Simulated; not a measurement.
# Mn2Se2, r2SCAN: a self-consistent calculation at fixed positions

Program: an electronic-structure code (development build), plane waves with its own PAW datasets. The cell is a known structure type with other elements put in, at an estimated volume. It was generated, and needn't be a real material.

## Input

Lengths are in Å, energies in eV and positions fractional. Keys for the starting density, mixing and convergence are left out.

```yaml
crystal:
  lattice:
    - [2.708943, 5.417886, 2.708943]
    - [2.708943, 0.0, 2.708943]
    - [-2.708943, 0.0, 2.708943]
  atoms:
    - { symbol: Mn, position: [0.0, 0.0, 0.0], spin: 4.5 }
    - { symbol: Mn, position: [0.5, 0.0, 0.5], spin: -4.5 }
    - { symbol: Se, position: [0.0, 0.5, 0.5] }
    - { symbol: Se, position: [0.5, 0.5, 0.0] }
kpoints:
  mp_grid: { grid: [4, 6, 5], shift: [0.5, 0.5, 0.0] }
magnetization:
  spin_polarized: true
scf:
  occupations: { method: fermi_dirac }
hamiltonian:
  pseudopotentials: { kind: paw }
  xc: r2scan
basis:
  ecutwfc: 500
```

## Result

- Free energy: -18767.7001 eV per cell, -4691.9250 eV per atom (its zero depends on the PAW datasets)
- Energy extrapolated to zero smearing: -18767.6975 eV per cell
- Valence electrons: 62
- k-points at the start of the run: 36
- Spin: collinear
- Total spin moment of the cell: about 0.0 μB

Electrons near each atom are the smooth valence density's integral over a sphere (radii in Å: Mn 1.40, Se 1.40). The spheres may overlap, only waves up to 11 Å⁻¹ are summed, and the values aren't ionic charges. The spin moments are the program's own, from other spheres that don't overlap.

| Atom | Electrons | Spin moment, μB |
|---|---|---|
| Mn 1 | 13.90 | 4.46 |
| Mn 2 | 13.90 | -4.46 |
| Se 3 | 15.24 | 0.05 |
| Se 4 | 15.24 | -0.05 |

Long-wave Fourier components of the smooth valence density, as its integral over the cell times exp(-iG·r), in electrons:

| h k l | d, Å | Re | Im |
|---|---|---|---|
| 0 1 0 | 3.128 | -1.40 | 0.00 |
| 1 0 1 | 3.128 | -1.40 | 0.00 |
| 1 0 -1 | 3.128 | -1.40 | 0.00 |
| 2 1 0 | 3.128 | -1.40 | 0.00 |
| 1 1 1 | 2.709 | 39.7 | 0.00 |
| 1 1 -1 | 2.709 | 39.7 | 0.00 |
| 2 0 0 | 2.709 | 39.7 | 0.00 |
| 0 0 2 | 1.915 | 29.3 | 0.00 |
| 1 -1 1 | 1.915 | 29.3 | 0.00 |
| 1 -1 -1 | 1.915 | 29.3 | 0.00 |
| 2 2 0 | 1.915 | 29.3 | 0.00 |
| 3 1 1 | 1.915 | 29.3 | 0.00 |
| 3 1 -1 | 1.915 | 29.3 | 0.00 |
| 0 1 2 | 1.634 | -0.29 | 0.00 |

This state isn't known to be the ground state.
